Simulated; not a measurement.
# NS2Cl6Sb, PBE: a self-consistent calculation at fixed positions

Program: an electronic-structure code (development build), plane waves with its own PAW datasets. The cell is a slab in vacuum. It was generated, and needn't be a real material.

## Input

Lengths are in Å, energies in eV and positions fractional. Keys for the starting density, mixing and convergence are left out.

```yaml
crystal:
  lattice:
    - [7.192468, 0.0, 0.0]
    - [-0.905205, 7.15918, 0.0]
    - [0.0, 0.0, 16.880305]
  atoms:
    - { symbol: "N", position: [0.898291, 0.108974, 0.286807] }
    - { symbol: S, position: [0.356586, 0.639522, 0.029911] }
    - { symbol: S, position: [0.997573, 0.992377, 0.230874] }
    - { symbol: Cl, position: [0.792469, 0.205477, 0.064513] }
    - { symbol: Cl, position: [0.566977, 0.436929, 0.195332] }
    - { symbol: Sb, position: [0.404951, 0.607746, 0.282613] }
    - { symbol: Cl, position: [0.244448, 0.109016, 0.044437] }
    - { symbol: Cl, position: [0.88191, 0.762911, 0.048257] }
    - { symbol: Cl, position: [0.474613, 0.884578, 0.210486] }
    - { symbol: Cl, position: [0.118653, 0.526248, 0.20941] }
kpoints:
  mp_grid: { grid: [3, 3, 1], shift: [0.5, 0.5, 0.0] }
magnetization:
  spin_polarized: false
scf:
  occupations: { method: fermi_dirac, width: 0.0359 }
  lower_state_search: "off"
hamiltonian:
  pseudopotentials: { kind: paw }
  xc: pbe
basis:
  ecutwfc: 420
```

## Result

- Free energy: -15144.3969 eV per cell, -1514.4397 eV per atom (its zero depends on the PAW datasets)
- Energy extrapolated to zero smearing: -15144.3444 eV per cell
- Valence electrons: 74
- k-points at the start of the run: 5
- Spin: not polarised

Electrons near each atom are the smooth valence density's integral over a sphere (radii in Å: N 1.02, S 1.32, Cl 1.28, Sb 1.40). The spheres may overlap, only waves up to 11 Å⁻¹ are summed, and the values aren't ionic charges.

| Atom | Electrons |
|---|---|
| N 1 | 4.78 |
| S 2 | 4.62 |
| S 3 | 5.69 |
| Cl 4 | 5.91 |
| Cl 5 | 6.18 |
| Sb 6 | 13.07 |
| Cl 7 | 5.88 |
| Cl 8 | 5.88 |
| Cl 9 | 6.19 |
| Cl 10 | 6.16 |

Long-wave Fourier components of the smooth valence density, as its integral over the cell times exp(-iG·r), in electrons:

| h k l | d, Å | Re | Im |
|---|---|---|---|
| 0 0 1 | 16.880 | 27.8 | -52.2 |
| 0 0 2 | 8.440 | -17.8 | -17.7 |
| 0 1 0 | 7.159 | -5.16 | 8.35 |
| 1 0 0 | 7.136 | -6.15 | -7.10 |
| 0 1 1 | 6.591 | 10.1 | 6.80 |
| 0 1 -1 | 6.591 | -4.09 | -6.92 |
| 1 0 1 | 6.572 | -3.12 | 7.49 |
| 1 0 -1 | 6.572 | 8.42 | -7.31 |
| 0 0 3 | 5.627 | 8.79 | 12.4 |
| 0 1 2 | 5.460 | 7.06 | -8.00 |
| 0 1 -2 | 5.460 | 11.4 | -4.18 |
| 1 0 2 | 5.449 | 11.7 | 3.00 |
| 1 0 -2 | 5.449 | 6.72 | 7.15 |
| 1 -1 0 | 5.404 | 5.29 | 17.1 |

This state isn't known to be the ground state.
